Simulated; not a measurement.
# As4Os2Fe2, a composed functional: a self-consistent calculation at fixed positions

Program: an electronic-structure code (development build), plane waves with its own PAW datasets. The cell is a known structure type with other elements put in, at an estimated volume. It was generated, and needn't be a real material.

## Input

Lengths are in Å, energies in eV and positions fractional. Keys for the starting density, mixing and convergence are left out.

```yaml
crystal:
  lattice:
    - [3.783721, 0.0, 0.0]
    - [0.0, 3.783721, 0.0]
    - [0.0, 0.0, 8.738423]
  atoms:
    - { symbol: As, position: [0.75, 0.25, 0.0] }
    - { symbol: As, position: [0.25, 0.75, 0.0] }
    - { symbol: As, position: [0.25, 0.25, 0.6495] }
    - { symbol: As, position: [0.75, 0.75, 0.3505] }
    - { symbol: Os, position: [0.75, 0.25, 0.5] }
    - { symbol: Os, position: [0.25, 0.75, 0.5] }
    - { symbol: Fe, position: [0.25, 0.25, 0.2471] }
    - { symbol: Fe, position: [0.75, 0.75, 0.7529] }
kpoints:
  mp_grid: { grid: [5, 5, 2], shift: [0.0, 0.0, 0.5] }
magnetization:
  spin_polarized: false
scf:
  occupations: { method: fermi_dirac }
  lower_state_search: "off"
hamiltonian:
  pseudopotentials: { kind: paw }
  xc: { exchange: { rpw86: 0.54, slater: 0.46 }, correlation: vwn5 }
basis:
  ecutwfc: 420
```

## Result

- Free energy: -51082.4534 eV per cell, -6385.3067 eV per atom (its zero depends on the PAW datasets)
- Energy extrapolated to zero smearing: -51082.2264 eV per cell
- Valence electrons: 124
- k-points at the start of the run: 6
- Spin: not polarised

Electrons near each atom are the smooth valence density's integral over a sphere (radii in Å: As 1.40, Os 1.40, Fe 1.40). The spheres may overlap, only waves up to 11 Å⁻¹ are summed, and the values aren't ionic charges.

| Atom | Electrons |
|---|---|
| As 1 | 14.02 |
| As 2 | 14.02 |
| As 3 | 15.16 |
| As 4 | 15.16 |
| Os 5 | 15.70 |
| Os 6 | 15.70 |
| Fe 7 | 15.37 |
| Fe 8 | 15.37 |

Long-wave Fourier components of the smooth valence density, as its integral over the cell times exp(-iG·r), in electrons:

| h k l | d, Å | Re | Im |
|---|---|---|---|
| 0 0 1 | 8.738 | -17.6 | 0.00 |
| 0 0 2 | 4.369 | 14.2 | 0.00 |
| 0 1 1 | 3.472 | -6.99 | 0.00 |
| 0 1 -1 | 3.472 | 6.99 | 0.00 |
| 1 0 1 | 3.472 | -6.99 | 0.00 |
| 1 0 -1 | 3.472 | 6.99 | 0.00 |
| 0 0 3 | 2.913 | 19.4 | 0.00 |
| 0 1 2 | 2.860 | -19.4 | 0.00 |
| 0 1 -2 | 2.860 | 19.4 | 0.00 |
| 1 0 2 | 2.860 | -19.4 | 0.00 |
| 1 0 -2 | 2.860 | 19.4 | 0.00 |
| 1 1 0 | 2.675 | -5.28 | 0.00 |
| 1 -1 0 | 2.675 | 5.28 | 0.00 |
| 1 1 1 | 2.558 | 13.0 | 0.00 |

This state isn't known to be the ground state.
